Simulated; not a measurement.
# RbHgF3, PBE: a self-consistent calculation at fixed positions

Program: an electronic-structure code (development build), plane waves with its own PAW datasets. The cell is strained, with displaced atoms. It was generated, and needn't be a real material.

## Input

Lengths are in Å, energies in eV and positions fractional. Keys for the starting density, mixing and convergence are left out.

```yaml
crystal:
  lattice:
    - [4.560833, -0.006774, 0.00917]
    - [-0.006774, 4.54629, 0.018447]
    - [0.00917, 0.018447, 4.583095]
  atoms:
    - { symbol: Rb, position: [0.043019, 0.040495, 0.006226] }
    - { symbol: Hg, position: [0.476165, 0.526318, 0.518556] }
    - { symbol: F, position: [0.042699, 0.504953, 0.531373] }
    - { symbol: F, position: [0.480299, 0.989853, 0.472752] }
    - { symbol: F, position: [0.501516, 0.53017, 0.00903] }
kpoints:
  mp_grid: { grid: [4, 4, 4], shift: [0.0, 0.5, 0.0] }
magnetization:
  spin_polarized: false
scf:
  occupations: { method: gaussian, width: 0.1554 }
  lower_state_search: "off"
hamiltonian:
  pseudopotentials: { kind: paw }
  xc: pbe
basis:
  ecutwfc: 420
```

## Result

- Free energy: -19506.7126 eV per cell, -3901.3425 eV per atom (its zero depends on the PAW datasets)
- Energy extrapolated to zero smearing: -19506.7126 eV per cell
- Valence electrons: 50
- k-points at the start of the run: 32
- Spin: not polarised

Electrons near each atom are the smooth valence density's integral over a sphere (radii in Å: Rb 1.40, Hg 1.40, F 0.96). The spheres may overlap, only waves up to 11 Å⁻¹ are summed, and the values aren't ionic charges.

| Atom | Electrons |
|---|---|
| Rb 1 | 7.44 |
| Hg 2 | 18.61 |
| F 3 | 6.71 |
| F 4 | 6.68 |
| F 5 | 6.66 |

Long-wave Fourier components of the smooth valence density, as the integral over the cell of the density times exp(-iG·r), in electrons:

| h k l | d, Å | Re | Im |
|---|---|---|---|
| 0 0 1 | 4.583 | -15.9 | 1.40 |
| 1 0 0 | 4.561 | -16.4 | -6.42 |
| 0 1 0 | 4.546 | -16.0 | 2.87 |
| 0 1 1 | 3.241 | 11.5 | -6.23 |
| 1 0 1 | 3.239 | 12.2 | 3.65 |
| 1 0 -1 | 3.226 | 11.4 | 2.26 |
| 1 -1 0 | 3.225 | 11.5 | 6.00 |
| 1 1 0 | 3.215 | 11.6 | -3.00 |
| 0 1 -1 | 3.215 | 11.8 | 0.73 |
| 1 1 1 | 2.643 | 6.06 | -2.30 |
| 1 -1 -1 | 2.641 | 8.43 | -4.13 |
| 1 -1 1 | 2.634 | 7.14 | -2.69 |
| 1 1 -1 | 2.621 | 7.13 | -3.86 |
| 0 0 2 | 2.292 | 24.9 | -3.16 |

This state isn't known to be the ground state.
